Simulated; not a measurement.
# Au3La, PBE0: a self-consistent calculation at fixed positions

Program: an electronic-structure code (development build), plane waves with its own PAW datasets. The cell is a known structure type with other elements put in, then strained and with its atoms displaced. It was generated, and needn't be a real material.

## Input

Lengths are in Å, energies in eV and positions fractional. Keys for the starting density, mixing and convergence are left out.

```yaml
crystal:
  lattice:
    - [4.422224, 0.036624, -0.000432]
    - [0.036624, 4.159738, 0.052732]
    - [-0.000432, 0.052732, 4.335807]
  atoms:
    - { symbol: Au, position: [0.001406, 0.520439, 0.475038] }
    - { symbol: Au, position: [0.517455, 0.016624, 0.498929] }
    - { symbol: Au, position: [0.488277, 0.497816, 0.951646] }
    - { symbol: La, position: [0.986523, 0.009424, 0.95806] }
kpoints:
  mp_grid: { grid: [3, 3, 3], shift: [0, 0, 0] }
magnetization:
  spin_polarized: false
scf:
  occupations: { method: fermi_dirac, width: 0.0109 }
hamiltonian:
  pseudopotentials: { kind: paw }
  xc: pbe0
basis:
  ecutwfc: 420
```

## Result

The hybrid ran on the mesh above. Its free energy and density were then corrected to a 4×4×4 mesh, by adding the change that a PBE run showed between the two meshes.

- Free energy: -45702.8399 eV per cell, -11425.7100 eV per atom (its zero depends on the PAW datasets)
- Valence electrons: 68
- k-points at the start of the run: 14
- Spin: not polarised

Electrons near each atom are the smooth valence density's integral over a sphere (radii in Å: Au 1.40, La 1.40). The spheres may overlap, only waves up to 11 Å⁻¹ are summed, and the values aren't ionic charges.

| Atom | Electrons |
|---|---|
| Au 1 | 17.97 |
| Au 2 | 17.95 |
| Au 3 | 17.96 |
| La 4 | 8.30 |

Long-wave Fourier components of the smooth valence density, as its integral over the cell times exp(-iG·r), in electrons:

| h k l | d, Å | Re | Im |
|---|---|---|---|
| 1 0 0 | 4.422 | -8.46 | 0.97 |
| 0 0 1 | 4.335 | -9.29 | 3.70 |
| 0 1 0 | 4.158 | -8.46 | -0.21 |
| 1 0 -1 | 3.096 | -7.54 | 2.57 |
| 1 0 1 | 3.095 | -7.23 | -6.04 |
| 1 1 0 | 3.055 | -7.46 | 5.34 |
| 0 1 1 | 3.039 | -7.23 | -1.36 |
| 1 -1 0 | 3.004 | -7.72 | -0.05 |
| 0 1 -1 | 2.964 | -7.82 | 0.05 |
| 1 1 1 | 2.519 | 31.1 | 2.68 |
| 1 -1 -1 | 2.490 | 31.4 | -3.11 |
| 1 1 -1 | 2.477 | 30.6 | -7.55 |
| 1 -1 1 | 2.448 | 29.8 | 6.95 |
| 2 0 0 | 2.211 | 26.4 | -0.41 |

This state isn't known to be the ground state.
